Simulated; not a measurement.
# B2ErCoO3Ca2, a composed functional: a self-consistent calculation at fixed positions

Program: an electronic-structure code (development build), plane waves with its own PAW datasets. The cell is a stack of two films. It was generated, and needn't be a real material.

## Input

Lengths are in Å, energies in eV and positions fractional. Keys for the starting density, mixing and convergence are left out.

```yaml
crystal:
  lattice:
    - [3.676954, -0.000671, 0.003167]
    - [0.101523, -3.395002, 0.00483]
    - [0.012379, -0.020018, 14.372173]
  atoms:
    - { symbol: B, position: [0.581536, 0.44106, 0.038807] }
    - { symbol: B, position: [0.639139, 0.983232, 0.095735] }
    - { symbol: Er, position: [0.103962, 0.398691, 0.182812] }
    - { symbol: Co, position: [0.228139, 0.046996, 0.603541] }
    - { symbol: O, position: [0.744104, 0.53353, 0.616296] }
    - { symbol: O, position: [0.265826, 0.170164, 0.487586] }
    - { symbol: Ca, position: [0.756825, 0.636165, 0.451502] }
    - { symbol: Ca, position: [0.79431, 0.613649, 0.779107] }
    - { symbol: O, position: [0.246605, 0.128659, 0.732626] }
kpoints:
  mp_grid: { grid: [5, 5, 2], shift: [0.5, 0.0, 0.5] }
magnetization:
  spin_polarized: false
scf:
  occupations: { method: fermi_dirac }
  lower_state_search: "off"
hamiltonian:
  pseudopotentials: { kind: paw }
  xc: { exchange: pbe, correlation: lda }
basis:
  ecutwfc: 420
```

## Result

- Free energy: -23043.0807 eV per cell, -2560.3423 eV per atom (its zero depends on the PAW datasets)
- Energy extrapolated to zero smearing: -23042.6882 eV per cell
- Valence electrons: 83
- k-points at the start of the run: 25
- Spin: not polarised

Electrons near each atom are the smooth valence density's integral over a sphere (radii in Å: B 1.15, Er 1.40, Co 1.39, O 0.95, Ca 1.40). The spheres may overlap, only waves up to 11 Å⁻¹ are summed, and the values aren't ionic charges.

| Atom | Electrons |
|---|---|
| B 1 | 2.51 |
| B 2 | 2.71 |
| Er 3 | 20.04 |
| Co 4 | 16.97 |
| O 5 | 5.49 |
| O 6 | 5.72 |
| Ca 7 | 8.45 |
| Ca 8 | 8.41 |
| O 9 | 5.63 |

Long-wave Fourier components of the smooth valence density, as its integral over the cell times exp(-iG·r), in electrons:

| h k l | d, Å | Re | Im |
|---|---|---|---|
| 0 0 1 | 14.372 | -17.7 | 4.22 |
| 0 0 2 | 7.186 | -6.01 | -32.3 |
| 0 0 3 | 4.791 | -19.5 | 0.89 |
| 1 0 0 | 3.675 | 13.6 | -13.4 |
| 0 0 4 | 3.593 | -2.18 | 10.9 |
| 1 0 1 | 3.562 | -0.57 | -2.47 |
| 1 0 -1 | 3.559 | 4.68 | 13.2 |
| 0 1 0 | 3.395 | -7.41 | -11.7 |
| 0 1 1 | 3.306 | -17.4 | 14.0 |
| 0 1 -1 | 3.302 | -5.06 | -16.0 |
| 1 0 2 | 3.274 | -29.9 | -4.59 |
| 1 0 -2 | 3.270 | 7.77 | 12.3 |
| 0 1 2 | 3.073 | -3.12 | 0.87 |
| 0 1 -2 | 3.066 | 23.2 | 6.88 |

This state isn't known to be the ground state.
